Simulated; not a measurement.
# DyI2, a composed functional: a self-consistent calculation at fixed positions

Program: an electronic-structure code (development build), plane waves with its own PAW datasets. The cell is a known structure type with other elements put in, at an estimated volume. It was generated, and needn't be a real material.

## Input

Lengths are in Å, energies in eV and positions fractional. Keys for the starting density, mixing and convergence are left out.

```yaml
crystal:
  lattice:
    - [0.0, 3.733771, 3.733771]
    - [3.733771, 0.0, 3.733771]
    - [3.733771, 3.733771, 0.0]
  atoms:
    - { symbol: Dy, position: [0.0, 0.0, 0.0] }
    - { symbol: I, position: [0.25, 0.25, 0.25] }
    - { symbol: I, position: [0.75, 0.75, 0.75] }
kpoints:
  mp_grid: { grid: [4, 4, 4], shift: [0.0, 0.0, 0.0] }
magnetization:
  spin_polarized: false
scf:
  occupations: { method: fermi_dirac }
  lower_state_search: "off"
hamiltonian:
  pseudopotentials: { kind: paw }
  xc: { exchange: { slater: 0.36, rpw86: 0.64 }, correlation: lyp }
basis:
  ecutwfc: 420
```

## Result

- Free energy: -25462.2858 eV per cell, -8487.4286 eV per atom (its zero depends on the PAW datasets)
- Energy extrapolated to zero smearing: -25461.8956 eV per cell
- Valence electrons: 54
- k-points at the start of the run: 8
- Spin: not polarised

Electrons near each atom are the smooth valence density's integral over a sphere (radii in Å: Dy 1.40, I 1.40). The spheres may overlap, only waves up to 11 Å⁻¹ are summed, and the values aren't ionic charges.

| Atom | Electrons |
|---|---|
| Dy 1 | 17.88 |
| I 2 | 15.20 |
| I 3 | 15.20 |

Long-wave Fourier components of the smooth valence density, as the integral over the cell of the density times exp(-iG·r), in electrons:

| h k l | d, Å | Re | Im |
|---|---|---|---|
| 1 1 1 | 4.311 | 15.5 | 0.00 |
| 0 0 1 | 4.311 | 15.5 | 0.00 |
| 0 1 0 | 4.311 | 15.5 | 0.00 |
| 1 0 0 | 4.311 | 15.5 | 0.00 |
| 0 1 1 | 3.734 | -9.41 | 0.00 |
| 1 0 1 | 3.734 | -9.41 | 0.00 |
| 1 1 0 | 3.734 | -9.41 | 0.00 |
| 1 1 2 | 2.640 | 29.6 | 0.00 |
| 1 -1 0 | 2.640 | 29.6 | 0.00 |
| 0 1 -1 | 2.640 | 29.6 | 0.00 |
| 1 0 -1 | 2.640 | 29.6 | 0.00 |
| 1 2 1 | 2.640 | 29.6 | 0.00 |
| 2 1 1 | 2.640 | 29.6 | 0.00 |
| 0 1 2 | 2.252 | 10.0 | 0.00 |

This state isn't known to be the ground state. Spin polarisation was switched off, and a magnetic state may lie much lower.
